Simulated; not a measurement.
# CdCN2, a composed functional: a self-consistent calculation at fixed positions

Program: an electronic-structure code (development build), plane waves with its own PAW datasets. The cell is disordered. It was generated, and needn't be a real material.

## Input

Lengths are in Å, energies in eV and positions fractional. Keys for the starting density, mixing and convergence are left out.

```yaml
crystal:
  lattice:
    - [3.277129, 0.458871, 1.177899]
    - [-0.138822, 4.143044, -0.516698]
    - [-0.162412, -0.622698, 3.931617]
  atoms:
    - { symbol: Cd, position: [0.697071, 0.536876, 0.786823] }
    - { symbol: C, position: [0.278136, 0.799154, 0.464852] }
    - { symbol: "N", position: [0.172515, 0.168048, 0.960899] }
    - { symbol: "N", position: [0.813558, 0.970265, 0.31569] }
kpoints:
  mp_grid: { grid: [5, 5, 5], shift: [0.5, 0.0, 0.5] }
magnetization:
  spin_polarized: false
scf:
  occupations: { method: fermi_dirac }
  lower_state_search: "off"
hamiltonian:
  pseudopotentials: { kind: paw }
  xc: { exchange: { rpbe: 0.32, rpw86: 0.68 }, correlation: pbe }
basis:
  ecutwfc: 420
```

## Result

- Free energy: -9308.3142 eV per cell, -2327.0785 eV per atom (its zero depends on the PAW datasets)
- Energy extrapolated to zero smearing: -9308.2880 eV per cell
- Valence electrons: 34
- k-points at the start of the run: 63
- Spin: not polarised

Electrons near each atom are the smooth valence density's integral over a sphere (radii in Å: Cd 1.40, C 1.06, N 1.02). The spheres may overlap, only waves up to 11 Å⁻¹ are summed, and the values aren't ionic charges.

| Atom | Electrons |
|---|---|
| Cd 1 | 18.53 |
| C 2 | 3.16 |
| N 3 | 4.33 |
| N 4 | 4.37 |

Long-wave Fourier components of the smooth valence density, as the integral over the cell of the density times exp(-iG·r), in electrons:

| h k l | d, Å | Re | Im |
|---|---|---|---|
| 0 1 0 | 3.974 | -8.59 | 3.50 |
| 0 0 1 | 3.653 | 3.04 | 11.5 |
| 1 0 0 | 3.345 | -2.10 | 11.3 |
| 0 1 -1 | 3.219 | -2.18 | 11.4 |
| 1 0 1 | 2.947 | -8.95 | -3.89 |
| 1 1 0 | 2.761 | 2.01 | -13.0 |
| 1 -1 1 | 2.514 | 16.8 | 2.61 |
| 1 -1 0 | 2.396 | 8.38 | -7.60 |
| 0 1 1 | 2.357 | -3.84 | -15.6 |
| 1 1 1 | 2.243 | 10.2 | -4.62 |
| 1 0 -1 | 2.164 | 7.42 | 4.36 |
| 1 1 -1 | 2.164 | -14.6 | -4.56 |
| 0 2 -1 | 2.022 | -4.23 | -9.88 |
| 0 2 0 | 1.987 | 8.09 | -4.59 |

This state isn't known to be the ground state.
